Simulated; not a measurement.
# FeSnCu2S4, PBE: a self-consistent calculation at fixed positions

Program: an electronic-structure code (development build), plane waves with its own PAW datasets. The cell is strained, with displaced atoms. It was generated, and needn't be a real material.

## Input

Lengths are in Å, energies in eV and positions fractional. Keys for the starting density, mixing and convergence are left out.

```yaml
crystal:
  lattice:
    - [-0.000503, 5.537536, 0.000237]
    - [5.536952, -0.000503, -0.000164]
    - [2.768385, 2.768284, -5.437181]
  atoms:
    - { symbol: Fe, position: [0.989556, 0.986949, 0.012828] }
    - { symbol: Sn, position: [0.501603, 0.517769, 0.982553] }
    - { symbol: Cu, position: [0.262509, 0.746814, 0.505421] }
    - { symbol: Cu, position: [0.766726, 0.258291, 0.494519] }
    - { symbol: S, position: [0.379048, 0.376818, 0.733755] }
    - { symbol: S, position: [0.623158, 0.109825, 0.267023] }
    - { symbol: S, position: [0.890007, 0.889838, 0.730638] }
    - { symbol: S, position: [0.116904, 0.614702, 0.264125] }
kpoints:
  mp_grid: { grid: [4, 4, 4], shift: [0.0, 0.0, 0.0] }
magnetization:
  spin_polarized: false
scf:
  occupations: { method: fermi_dirac }
  lower_state_search: "off"
hamiltonian:
  pseudopotentials: { kind: paw }
  xc: pbe
basis:
  ecutwfc: 420
```

## Result

- Free energy: -27364.2959 eV per cell, -3420.5370 eV per atom (its zero depends on the PAW datasets)
- Energy extrapolated to zero smearing: -27364.1327 eV per cell
- Valence electrons: 92
- k-points at the start of the run: 36
- Spin: not polarised

Electrons near each atom are the smooth valence density's integral over a sphere (radii in Å: Fe 1.40, Sn 1.40, Cu 1.40, S 1.32). The spheres may overlap, only waves up to 11 Å⁻¹ are summed, and the values aren't ionic charges.

| Atom | Electrons |
|---|---|
| Fe 1 | 15.37 |
| Sn 2 | 12.32 |
| Cu 3 | 18.63 |
| Cu 4 | 18.66 |
| S 5 | 5.40 |
| S 6 | 5.35 |
| S 7 | 5.40 |
| S 8 | 5.42 |

Long-wave Fourier components of the smooth valence density, as the integral over the cell of the density times exp(-iG·r), in electrons:

| h k l | d, Å | Re | Im |
|---|---|---|---|
| 0 0 1 | 5.437 | -11.1 | 0.06 |
| 1 0 0 | 4.935 | 3.67 | 0.89 |
| 1 0 1 | 4.934 | 4.02 | -1.38 |
| 0 1 1 | 4.934 | 3.21 | 0.19 |
| 0 1 0 | 4.934 | 2.06 | 2.20 |
| 1 -1 0 | 3.916 | -9.42 | 3.52 |
| 1 1 1 | 3.915 | -9.33 | 4.31 |
| 1 -1 -1 | 3.178 | 49.5 | -13.0 |
| 1 -1 1 | 3.177 | 49.9 | 9.75 |
| 1 1 0 | 3.177 | 49.6 | 8.90 |
| 1 1 2 | 3.177 | 50.0 | -14.0 |
| 1 0 -1 | 3.033 | 1.68 | 2.68 |
| 0 1 2 | 3.033 | 4.24 | -1.73 |
| 1 0 2 | 3.033 | 1.61 | -2.71 |

This state isn't known to be the ground state. Spin polarisation was switched off, and a magnetic state may lie much lower.
